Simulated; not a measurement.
# Fe2AlB2, a composed functional: a self-consistent calculation at fixed positions

Program: an electronic-structure code (development build), plane waves with its own PAW datasets. The cell is strained, with displaced atoms. It was generated, and needn't be a real material.

## Input

Lengths are in Å, energies in eV and positions fractional. Keys for the starting density, mixing and convergence are left out.

```yaml
crystal:
  lattice:
    - [2.931012, 0.008163, -0.005185]
    - [1.450141, -5.460943, -0.003789]
    - [0.005069, -0.000621, -2.86496]
  atoms:
    - { symbol: Fe, position: [0.184398, 0.691703, 0.960971] }
    - { symbol: Fe, position: [0.841063, 0.295543, 0.988047] }
    - { symbol: Al, position: [0.491111, 0.002505, 0.51437] }
    - { symbol: B, position: [0.678603, 0.614192, 0.499947] }
    - { symbol: B, position: [0.356181, 0.418853, 0.521888] }
kpoints:
  mp_grid: { grid: [6, 4, 6], shift: [0.5, 0.0, 0.0] }
magnetization:
  spin_polarized: false
scf:
  occupations: { method: fermi_dirac }
  lower_state_search: "off"
hamiltonian:
  pseudopotentials: { kind: paw }
  xc:
    exchange: { pbe: { weight: 1.0, kappa: 0.613, mu: 0.1588 } }
    correlation: { pbe: { weight: 1.0, beta: 0.0848 } }
basis:
  ecutwfc: 420
```

## Result

- Free energy: -9739.8568 eV per cell, -1947.9714 eV per atom (its zero depends on the PAW datasets)
- Energy extrapolated to zero smearing: -9739.7758 eV per cell
- Valence electrons: 41
- k-points at the start of the run: 72
- Spin: not polarised

Electrons near each atom are the smooth valence density's integral over a sphere (radii in Å: Fe 1.40, Al 1.40, B 1.15). The spheres may overlap, only waves up to 11 Å⁻¹ are summed, and the values aren't ionic charges.

| Atom | Electrons |
|---|---|
| Fe 1 | 16.74 |
| Fe 2 | 16.45 |
| Al 3 | 2.60 |
| B 4 | 3.53 |
| B 5 | 3.56 |

Long-wave Fourier components of the smooth valence density, as its integral over the cell times exp(-iG·r), in electrons:

| h k l | d, Å | Re | Im |
|---|---|---|---|
| 0 1 0 | 5.465 | -11.1 | 0.01 |
| 0 0 1 | 2.865 | 19.0 | 3.86 |
| 1 0 0 | 2.835 | 8.61 | -0.72 |
| 1 1 0 | 2.827 | 14.7 | -0.59 |
| 0 2 0 | 2.732 | -16.0 | -1.59 |
| 0 1 1 | 2.538 | -6.55 | -1.96 |
| 0 1 -1 | 2.537 | -3.44 | 0.53 |
| 1 -1 0 | 2.290 | -17.1 | 2.25 |
| 1 2 0 | 2.277 | -16.2 | -0.34 |
| 1 0 1 | 2.018 | 9.73 | 0.59 |
| 1 1 1 | 2.016 | 10.1 | 1.30 |
| 1 0 -1 | 2.012 | 6.85 | -1.61 |
| 1 1 -1 | 2.009 | 12.2 | -2.51 |
| 0 2 1 | 1.978 | -12.0 | -2.81 |

This state isn't known to be the ground state.
